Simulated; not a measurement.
# Ir4As8, r2SCAN: a self-consistent calculation at fixed positions

Program: an electronic-structure code (development build), plane waves with its own PAW datasets. The cell is strained, with displaced atoms. It was generated, and needn't be a real material.

## Input

Lengths are in Å, energies in eV and positions fractional. Keys for the starting density, mixing and convergence are left out.

```yaml
crystal:
  lattice:
    - [6.136756, 0.077844, -0.024176]
    - [0.078059, 6.196696, -0.040221]
    - [-2.481268, -0.068687, 5.858206]
  atoms:
    - { symbol: Ir, position: [0.244287, 0.951422, 0.283742] }
    - { symbol: Ir, position: [0.725562, 0.504209, 0.193737] }
    - { symbol: Ir, position: [0.6792, 0.96876, 0.682057] }
    - { symbol: Ir, position: [0.274656, 0.506354, 0.763044] }
    - { symbol: As, position: [0.323847, 0.41517, 0.173248] }
    - { symbol: As, position: [0.611073, 0.896966, 0.275664] }
    - { symbol: As, position: [0.634619, 0.630774, 0.812265] }
    - { symbol: As, position: [0.365613, 0.13575, 0.677458] }
    - { symbol: As, position: [0.143832, 0.630068, 0.37639] }
    - { symbol: As, position: [0.839795, 0.146884, 0.094326] }
    - { symbol: As, position: [0.863442, 0.392674, 0.620483] }
    - { symbol: As, position: [0.160648, 0.86476, 0.844331] }
kpoints:
  mp_grid: { grid: [3, 3, 3], shift: [0.0, 0.5, 0.0] }
magnetization:
  spin_polarized: false
scf:
  occupations: { method: fermi_dirac }
  lower_state_search: "off"
hamiltonian:
  pseudopotentials: { kind: paw }
  xc: r2scan
basis:
  ecutwfc: 500
```

## Result

- Free energy: -86714.1129 eV per cell, -7226.1761 eV per atom (its zero depends on the PAW datasets)
- Energy extrapolated to zero smearing: -86714.1021 eV per cell
- Valence electrons: 188
- k-points at the start of the run: 14
- Spin: not polarised

Electrons near each atom are the smooth valence density's integral over a sphere (radii in Å: Ir 1.40, As 1.40). The spheres may overlap, only waves up to 11 Å⁻¹ are summed, and the values aren't ionic charges.

| Atom | Electrons |
|---|---|
| Ir 1 | 16.28 |
| Ir 2 | 16.18 |
| Ir 3 | 16.34 |
| Ir 4 | 16.46 |
| As 5 | 14.12 |
| As 6 | 14.34 |
| As 7 | 14.63 |
| As 8 | 14.61 |
| As 9 | 14.62 |
| As 10 | 14.11 |
| As 11 | 14.06 |
| As 12 | 14.12 |

Long-wave Fourier components of the smooth valence density, as the integral over the cell of the density times exp(-iG·r), in electrons:

| h k l | d, Å | Re | Im |
|---|---|---|---|
| 0 1 0 | 6.195 | -4.76 | 10.2 |
| 0 0 1 | 5.848 | -0.36 | 2.56 |
| 1 0 0 | 5.641 | -12.7 | -5.04 |
| 1 0 -1 | 5.212 | -1.98 | 10.5 |
| 0 1 -1 | 4.280 | -4.64 | -1.88 |
| 0 1 1 | 4.226 | -1.62 | -2.19 |
| 1 1 0 | 4.209 | -0.07 | -2.29 |
| 1 -1 0 | 4.133 | -13.1 | 4.67 |
| 1 1 -1 | 4.045 | 29.0 | 3.70 |
| 1 -1 -1 | 3.934 | 24.1 | -1.53 |
| 1 0 1 | 3.440 | -0.70 | 0.91 |
| 1 0 -2 | 3.151 | -5.46 | 4.89 |
| 0 2 0 | 3.097 | 41.4 | 7.04 |
| 2 0 -1 | 3.053 | -2.74 | -2.47 |

This state isn't known to be the ground state.
